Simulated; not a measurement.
# RhSnHf, a composed functional with spin-orbit coupling: a self-consistent calculation at fixed positions

Program: an electronic-structure code (development build), plane waves with its own PAW datasets. The cell is a known structure type with other elements put in, at an estimated volume. It was generated, and needn't be a real material.

## Input

Lengths are in Å, energies in eV and positions fractional. Keys for the starting density, mixing and convergence are left out.

```yaml
crystal:
  lattice:
    - [0.0, 3.081312, 3.081312]
    - [3.081312, 0.0, 3.081312]
    - [3.081312, 3.081312, 0.0]
  atoms:
    - { symbol: Rh, position: [0.5, 0.5, 0.5] }
    - { symbol: Sn, position: [0.0, 0.0, 0.0] }
    - { symbol: Hf, position: [0.25, 0.25, 0.25] }
kpoints:
  mp_grid: { grid: [3, 3, 3], shift: [0, 0, 0] }
magnetization:
  noncollinear: true
  spin_orbit: true
scf:
  occupations: { method: gaussian, width: 0.2384 }
hamiltonian:
  pseudopotentials: { kind: paw_fr }
  xc:
    exchange: pbe
    correlation: pbe
    exx: { coeff: 0.332, omega: 0.324 }
basis:
  ecutwfc: 420
```

## Result

The hybrid ran on the mesh above. Its free energy and density were then corrected to a 5×5×5 mesh, by adding the change that a PBE run showed between the two meshes.

- Free energy: -28147.9187 eV per cell, -9382.6396 eV per atom (its zero depends on the PAW datasets)
- Valence electrons: 57
- k-points at the start of the run: 4
- Spin: spinor wavefunctions, with every site's spin moment under 0.01 μB

Electrons near each atom are the smooth valence density's integral over a sphere (radii in Å: Rh 1.40, Sn 1.40, Hf 1.40). The spheres may overlap, only waves up to 11 Å⁻¹ are summed, and the values aren't ionic charges.

| Atom | Electrons |
|---|---|
| Rh 1 | 16.46 |
| Sn 2 | 12.64 |
| Hf 3 | 24.35 |

Long-wave Fourier components of the smooth valence density, as the integral over the cell of the density times exp(-iG·r), in electrons:

| h k l | d, Å | Re | Im |
|---|---|---|---|
| 0 0 1 | 3.558 | -2.87 | -19.2 |
| 0 1 0 | 3.558 | -2.87 | -19.2 |
| 1 0 0 | 3.558 | -2.87 | -19.2 |
| 1 1 1 | 3.558 | -2.87 | 19.2 |
| 0 1 1 | 3.081 | 1.64 | 0.00 |
| 1 0 1 | 3.081 | 1.64 | 0.00 |
| 1 1 0 | 3.081 | 1.64 | 0.00 |
| 1 2 1 | 2.179 | 26.7 | 0.00 |
| 2 1 1 | 2.179 | 26.7 | 0.00 |
| 0 1 -1 | 2.179 | 26.7 | 0.00 |
| 1 0 -1 | 2.179 | 26.7 | 0.00 |
| 1 1 2 | 2.179 | 26.7 | 0.00 |
| 1 -1 0 | 2.179 | 26.7 | 0.00 |
| 0 1 2 | 1.858 | -1.18 | 11.0 |

This state isn't known to be the ground state.
